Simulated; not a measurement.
# Tl4Sb4S7Se, a composed functional: a self-consistent calculation at fixed positions

Program: an electronic-structure code (development build), plane waves with its own PAW datasets. The cell is a crystal's, with a point defect. It was generated, and needn't be a real material.

## Input

Lengths are in Å, energies in eV and positions fractional. Keys for the starting density, mixing and convergence are left out.

```yaml
crystal:
  lattice:
    - [5.996254, 0.001717, 0.001651]
    - [-1.406594, 6.001773, 0.001933]
    - [-1.689252, -2.735868, 11.131022]
  atoms:
    - { symbol: Tl, position: [0.552879, 0.323172, 0.650242] }
    - { symbol: Tl, position: [0.458697, 0.702924, 0.344685] }
    - { symbol: Tl, position: [0.107173, 0.272935, 0.908004] }
    - { symbol: Tl, position: [0.88867, 0.707453, 0.078352] }
    - { symbol: Sb, position: [0.601781, 0.233072, 0.164205] }
    - { symbol: Sb, position: [0.409166, 0.781039, 0.854165] }
    - { symbol: Sb, position: [0.053349, 0.1952, 0.406615] }
    - { symbol: Sb, position: [0.986353, 0.791875, 0.57837] }
    - { symbol: S, position: [0.415251, 0.796772, 0.102533] }
    - { symbol: Se, position: [0.605158, 0.153473, 0.901278] }
    - { symbol: S, position: [0.021109, 0.221757, 0.176098] }
    - { symbol: S, position: [0.994329, 0.764239, 0.827781] }
    - { symbol: S, position: [0.629424, 0.201481, 0.378491] }
    - { symbol: S, position: [0.378865, 0.776137, 0.616839] }
    - { symbol: S, position: [0.964307, 0.830704, 0.343467] }
    - { symbol: S, position: [0.992081, 0.173459, 0.641376] }
kpoints:
  mp_grid: { grid: [3, 3, 2], shift: [0.5, 0.0, 0.5] }
magnetization:
  spin_polarized: false
scf:
  occupations: { method: fermi_dirac }
  lower_state_search: "off"
hamiltonian:
  pseudopotentials: { kind: paw }
  xc:
    exchange: { pbe: { weight: 1.0, kappa: 0.698, mu: 0.1823 } }
    correlation: pbe
basis:
  ecutwfc: 420
```

## Result

- Free energy: -83023.0443 eV per cell, -5188.9403 eV per atom (its zero depends on the PAW datasets)
- Energy extrapolated to zero smearing: -83023.0419 eV per cell
- Valence electrons: 170
- k-points at the start of the run: 9
- Spin: not polarised

Electrons near each atom are the smooth valence density's integral over a sphere (radii in Å: Tl 1.40, Sb 1.40, S 1.32, Se 1.40). The spheres may overlap, only waves up to 11 Å⁻¹ are summed, and the values aren't ionic charges.

| Atom | Electrons |
|---|---|
| Tl 1 | 11.16 |
| Tl 2 | 11.20 |
| Tl 3 | 11.20 |
| Tl 4 | 11.19 |
| Sb 5 | 12.99 |
| Sb 6 | 13.24 |
| Sb 7 | 13.27 |
| Sb 8 | 13.15 |
| S 9 | 5.22 |
| Se 10 | 15.26 |
| S 11 | 5.26 |
| S 12 | 5.27 |
| S 13 | 5.33 |
| S 14 | 5.33 |
| S 15 | 5.55 |
| S 16 | 5.37 |

Long-wave Fourier components of the smooth valence density, as its integral over the cell times exp(-iG·r), in electrons:

| h k l | d, Å | Re | Im |
|---|---|---|---|
| 0 0 1 | 11.133 | 5.94 | 3.75 |
| 0 1 0 | 5.829 | 16.6 | -6.34 |
| 0 1 -1 | 5.759 | 4.92 | -7.18 |
| 1 0 0 | 5.721 | -3.28 | 5.86 |
| 0 0 2 | 5.566 | 3.77 | 11.4 |
| 1 0 -1 | 5.559 | -24.0 | 9.84 |
| 1 -1 0 | 4.761 | -10.9 | -2.12 |
| 0 1 1 | 4.723 | -3.38 | -3.03 |
| 1 0 1 | 4.720 | -6.65 | 2.53 |
| 0 1 -2 | 4.612 | -3.12 | -8.46 |
| 1 0 -2 | 4.459 | 3.29 | 6.69 |
| 1 -1 1 | 4.423 | -14.8 | -7.23 |
| 1 -1 -1 | 4.332 | -26.5 | 6.84 |
| 1 1 -1 | 3.772 | -10.2 | 4.61 |

This state isn't known to be the ground state.
